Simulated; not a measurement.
# Fe2As2Os2, PBE: a self-consistent calculation at fixed positions

Program: an electronic-structure code (development build), plane waves with its own PAW datasets. The cell is a known structure type with other elements put in, at an estimated volume. It was generated, and needn't be a real material.

## Input

Lengths are in Å, energies in eV and positions fractional. Keys for the starting density, mixing and convergence are left out.

```yaml
crystal:
  lattice:
    - [3.724443, 0.0, 0.0]
    - [0.0, 3.724443, 0.0]
    - [0.0, 0.0, 5.965139]
  atoms:
    - { symbol: Fe, position: [0.0, 0.0, 0.0] }
    - { symbol: Fe, position: [0.5, 0.5, 0.0] }
    - { symbol: As, position: [0.0, 0.5, 0.746] }
    - { symbol: As, position: [0.5, 0.0, 0.254] }
    - { symbol: Os, position: [0.0, 0.5, 0.3293] }
    - { symbol: Os, position: [0.5, 0.0, 0.6707] }
kpoints:
  mp_grid: { grid: [5, 5, 3], shift: [0.5, 0.5, 0.5] }
magnetization:
  spin_polarized: false
scf:
  occupations: { method: fermi_dirac }
  lower_state_search: "off"
hamiltonian:
  pseudopotentials: { kind: paw }
  xc: pbe
basis:
  ecutwfc: 420
```

## Result

- Free energy: -41440.5342 eV per cell, -6906.7557 eV per atom (its zero depends on the PAW datasets)
- Energy extrapolated to zero smearing: -41440.4011 eV per cell
- Valence electrons: 94
- k-points at the start of the run: 12
- Spin: not polarised

Electrons near each atom are the smooth valence density's integral over a sphere (radii in Å: Fe 1.40, As 1.40, Os 1.40). The spheres may overlap, only waves up to 11 Å⁻¹ are summed, and the values aren't ionic charges.

| Atom | Electrons |
|---|---|
| Fe 1 | 16.33 |
| Fe 2 | 16.33 |
| As 3 | 14.68 |
| As 4 | 14.68 |
| Os 5 | 14.82 |
| Os 6 | 14.82 |

Long-wave Fourier components of the smooth valence density, as its integral over the cell times exp(-iG·r), in electrons:

| h k l | d, Å | Re | Im |
|---|---|---|---|
| 0 0 1 | 5.965 | 15.4 | 0.00 |
| 0 1 1 | 3.159 | 0.00 | -3.88 |
| 0 1 -1 | 3.159 | 0.00 | 3.88 |
| 1 0 1 | 3.159 | 0.00 | 3.88 |
| 1 0 -1 | 3.159 | 0.00 | -3.88 |
| 0 0 2 | 2.983 | -6.83 | 0.00 |
| 1 1 0 | 2.634 | -12.8 | 0.00 |
| 1 -1 0 | 2.634 | -12.8 | 0.00 |
| 1 1 1 | 2.409 | 26.8 | 0.00 |
| 1 1 -1 | 2.409 | 26.8 | 0.00 |
| 1 -1 1 | 2.409 | 26.8 | 0.00 |
| 1 -1 -1 | 2.409 | 26.8 | 0.00 |
| 0 1 2 | 2.328 | 0.00 | -10.2 |
| 0 1 -2 | 2.328 | 0.00 | 10.2 |

This state isn't known to be the ground state.
